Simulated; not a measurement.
# PbHg2As6, r2SCAN: a self-consistent calculation at fixed positions

Program: an electronic-structure code (development build), plane waves with its own PAW datasets. The cell is a known structure type with other elements put in, at an estimated volume. It was generated, and needn't be a real material.

## Input

Lengths are in Å, energies in eV and positions fractional. Keys for the starting density, mixing and convergence are left out.

```yaml
crystal:
  lattice:
    - [3.040952, 5.267079, 0.0]
    - [-3.040952, 5.267079, 0.0]
    - [0.0, 0.0, 6.170348]
  atoms:
    - { symbol: Pb, position: [0.0, 0.0, 0.0] }
    - { symbol: Hg, position: [0.33333, 0.33334, 0.5] }
    - { symbol: Hg, position: [0.66667, 0.66666, 0.5] }
    - { symbol: As, position: [0.377, 0.623, 0.2965] }
    - { symbol: As, position: [0.0, 0.377, 0.2965] }
    - { symbol: As, position: [0.623, 0.0, 0.2965] }
    - { symbol: As, position: [0.0, 0.623, 0.7035] }
    - { symbol: As, position: [0.623, 0.377, 0.7035] }
    - { symbol: As, position: [0.377, 0.0, 0.7035] }
kpoints:
  mp_grid: { grid: [4, 4, 3], shift: [0.0, 0.0, 0.0] }
magnetization:
  spin_polarized: false
scf:
  occupations: { method: fermi_dirac }
  lower_state_search: "off"
hamiltonian:
  pseudopotentials: { kind: paw }
  xc: r2scan
basis:
  ecutwfc: 500
```

## Result

- Free energy: -68747.9668 eV per cell, -7638.6630 eV per atom (its zero depends on the PAW datasets)
- Energy extrapolated to zero smearing: -68747.8845 eV per cell
- Valence electrons: 144
- k-points at the start of the run: 9
- Spin: not polarised

Electrons near each atom are the smooth valence density's integral over a sphere (radii in Å: Pb 1.40, Hg 1.40, As 1.40). The spheres may overlap, only waves up to 11 Å⁻¹ are summed, and the values aren't ionic charges.

| Atom | Electrons |
|---|---|
| Pb 1 | 11.95 |
| Hg 2 | 19.84 |
| Hg 3 | 19.84 |
| As 4 | 14.44 |
| As 5 | 14.44 |
| As 6 | 14.44 |
| As 7 | 14.44 |
| As 8 | 14.44 |
| As 9 | 14.44 |

Long-wave Fourier components of the smooth valence density, as its integral over the cell times exp(-iG·r), in electrons:

| h k l | d, Å | Re | Im |
|---|---|---|---|
| 0 0 1 | 6.170 | -46.6 | 0.00 |
| 0 1 0 | 5.267 | -16.8 | 0.00 |
| 1 1 0 | 5.267 | -16.8 | 0.00 |
| 1 0 0 | 5.267 | -16.8 | 0.00 |
| 0 1 1 | 4.006 | 27.3 | 0.00 |
| 0 1 -1 | 4.006 | 27.3 | 0.00 |
| 1 1 1 | 4.006 | 27.3 | 0.00 |
| 1 1 -1 | 4.006 | 27.3 | 0.00 |
| 1 0 1 | 4.006 | 27.3 | 0.00 |
| 1 0 -1 | 4.006 | 27.3 | 0.00 |
| 0 0 2 | 3.085 | -18.1 | 0.00 |
| 1 2 0 | 3.041 | 4.14 | 0.00 |
| 2 1 0 | 3.041 | 4.14 | 0.00 |
| 1 -1 0 | 3.041 | 4.14 | 0.00 |

This state isn't known to be the ground state.
